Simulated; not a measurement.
# Ag2Mn2O4, PBE with spin-orbit coupling: a self-consistent calculation at fixed positions

Program: an electronic-structure code (development build), plane waves with its own PAW datasets. The cell is a known structure type with other elements put in, at an estimated volume. It was generated, and needn't be a real material.

## Input

Lengths are in Å, energies in eV and positions fractional. Keys for the starting density, mixing and convergence are left out.

```yaml
crystal:
  lattice:
    - [2.89241857, 0.0, 0.0]
    - [-1.44620979, 2.50491145, 0.0]
    - [0.0, 0.0, 11.36471984]
  atoms:
    - { symbol: Ag, position: [0.3333, 0.6667, 0.25] }
    - { symbol: Ag, position: [0.6666, 0.3333, 0.75] }
    - { symbol: Mn, position: [0.0, 0.0, 0.0], spin: 4.5, spin_axis: [1.0, 0.0, 0.0] }
    - { symbol: Mn, position: [0.0, 0.0, 0.5], spin: 4.5, spin_axis: [1.0, 0.0, 0.0] }
    - { symbol: O, position: [0.3333, 0.6667, 0.0765] }
    - { symbol: O, position: [0.6666, 0.3333, 0.5765] }
    - { symbol: O, position: [0.3333, 0.6667, 0.4235] }
    - { symbol: O, position: [0.6667, 0.3334, 0.9235] }
kpoints:
  mp_grid: { grid: [7, 7, 2], shift: [0.0, 0.0, 0.0] }
magnetization:
  noncollinear: true
  spin_orbit: true
scf:
  occupations: { method: fermi_dirac, width: 0.0159 }
hamiltonian:
  pseudopotentials: { kind: paw_fr }
  xc: pbe
total_charge: -1
basis:
  ecutwfc: 420
```

## Result

- Free energy: -25233.6892 eV per cell, -3154.2111 eV per atom (its zero depends on the PAW datasets)
- Energy extrapolated to zero smearing: -25233.6864 eV per cell
- Valence electrons: 93
- k-points at the start of the run: 98
- Spin: spinor wavefunctions
- Total spin moment of the cell: about (3.1, 0.0, 0.0) μB

Electrons near each atom are the smooth valence density's integral over a sphere (radii in Å: Ag 1.40, Mn 1.40, O 0.95). The spheres may overlap, only waves up to 11 Å⁻¹ are summed, and the values aren't ionic charges. The spin moments are the program's own, under a smooth weight round each atom that overlaps its neighbours', so an atom can show some of a neighbour's spin and they needn't add up to the total.

| Atom | Electrons | Spin moment (x, y, z), μB |
|---|---|---|
| Ag 1 | 18.59 | -0.03, 0.00, 0.00 |
| Ag 2 | 18.59 | -0.03, 0.00, 0.00 |
| Mn 3 | 16.46 | 1.49, 0.00, 0.00 |
| Mn 4 | 16.47 | 1.49, 0.00, 0.00 |
| O 5 | 5.90 | 0.29, 0.00, 0.00 |
| O 6 | 5.90 | 0.29, 0.00, 0.00 |
| O 7 | 5.90 | 0.29, 0.00, 0.00 |
| O 8 | 5.90 | 0.29, 0.00, 0.00 |

Long-wave Fourier components of the smooth valence density, as its integral over the cell times exp(-iG·r), in electrons:

| h k l | d, Å | Re | Im |
|---|---|---|---|
| 0 0 2 | 5.682 | 5.76 | 0.00 |
| 0 0 4 | 2.841 | 38.5 | 0.00 |
| 0 1 0 | 2.505 | -0.08 | 0.00 |
| 1 -1 0 | 2.505 | -0.09 | -0.01 |
| 1 0 0 | 2.505 | -0.09 | 0.00 |
| 0 1 1 | 2.446 | 24.4 | 0.00 |
| 0 1 -1 | 2.446 | -24.4 | 0.00 |
| 1 -1 1 | 2.446 | 24.4 | 0.01 |
| 1 -1 -1 | 2.446 | -24.4 | -0.01 |
| 1 0 1 | 2.446 | -24.4 | -0.01 |
| 1 0 -1 | 2.446 | 24.4 | 0.01 |
| 0 1 2 | 2.292 | 23.0 | 0.00 |
| 0 1 -2 | 2.292 | 23.0 | 0.00 |
| 1 -1 2 | 2.292 | 23.0 | 0.00 |

This state isn't known to be the ground state.
